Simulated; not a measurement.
# Pd2H2MnHg, PBE +U: a self-consistent calculation at fixed positions

Program: an electronic-structure code (development build), plane waves with its own PAW datasets. The cell is a stack of two films. It was generated, and needn't be a real material.

## Input

Lengths are in Å, energies in eV and positions fractional. Keys for the starting density, mixing and convergence are left out.

```yaml
crystal:
  lattice:
    - [3.069457, -0.020254, -0.001704]
    - [-0.028644, 4.294101, 0.015491]
    - [-0.00307, 0.019739, 5.543704]
  atoms:
    - { symbol: Pd, position: [0.146839, 0.225393, 0.119985], spin: 1.0 }
    - { symbol: Pd, position: [0.617292, 0.777751, 0.333158], spin: 1.0 }
    - { symbol: H, position: [0.156227, 0.783293, 0.14924] }
    - { symbol: H, position: [0.635552, 0.244918, 0.323919] }
    - { symbol: Mn, position: [0.310848, 0.983675, 0.690027], spin: -4.5 }
    - { symbol: Hg, position: [0.653292, 0.512505, 0.743748] }
kpoints:
  mp_grid: { grid: [6, 4, 3], shift: [0.5, 0.5, 0.0] }
magnetization:
  spin_polarized: true
scf:
  occupations: { method: cold, width: 0.02 }
hamiltonian:
  pseudopotentials: { kind: paw }
  xc: pbe
  hubbard:
    sites: [{ species: Mn, l: d, u_eff: 1.91 }]
    projectors: all-electron-ortho-atomic
basis:
  ecutwfc: 420
```

## Result

- Free energy: -31686.9035 eV per cell, -5281.1506 eV per atom (its zero depends on the PAW datasets)
- Energy extrapolated to zero smearing: -31686.9035 eV per cell
- Valence electrons: 73
- k-points at the start of the run: 36
- Spin: collinear
- Total spin moment of the cell: about -4.2 μB

Electrons near each atom are the smooth valence density's integral over a sphere (radii in Å: Pd 1.40, H 0.66, Mn 1.40, Hg 1.40). The spheres may overlap, only waves up to 11 Å⁻¹ are summed, and the values aren't ionic charges. The spin moments are the program's own, from other spheres that don't overlap.

| Atom | Electrons | Spin moment, μB |
|---|---|---|
| Pd 1 | 17.38 | -0.03 |
| Pd 2 | 17.56 | -0.05 |
| H 3 | 0.65 | 0.00 |
| H 4 | 0.60 | 0.00 |
| Mn 5 | 14.53 | -3.78 |
| Hg 6 | 18.95 | -0.04 |

Eigenvalues of the Hubbard occupation matrices (spin up; spin down):

- Mn 5 3d: 0.08 0.08 0.15 0.17 0.23; 0.97 0.97 0.98 0.99 0.99

Long-wave Fourier components of the smooth valence density, as its integral over the cell times exp(-iG·r), in electrons:

| h k l | d, Å | Re | Im |
|---|---|---|---|
| 0 0 1 | 5.544 | -1.79 | 3.61 |
| 0 1 0 | 4.294 | 1.53 | 2.45 |
| 0 1 1 | 3.406 | -3.07 | -22.1 |
| 0 1 -1 | 3.383 | -3.12 | -8.42 |
| 1 0 0 | 3.069 | -12.9 | -0.84 |
| 0 0 2 | 2.772 | -24.0 | -9.19 |
| 1 0 -1 | 2.686 | 11.1 | 0.05 |
| 1 0 1 | 2.684 | 9.92 | -14.6 |
| 1 -1 0 | 2.513 | 15.5 | -3.84 |
| 1 1 0 | 2.481 | -10.9 | -30.1 |
| 0 1 2 | 2.336 | -12.6 | -11.6 |
| 0 1 -2 | 2.321 | 17.5 | -1.01 |
| 1 -1 -1 | 2.293 | -18.5 | 8.86 |
| 1 -1 1 | 2.284 | 27.6 | -4.32 |

This state isn't known to be the ground state.
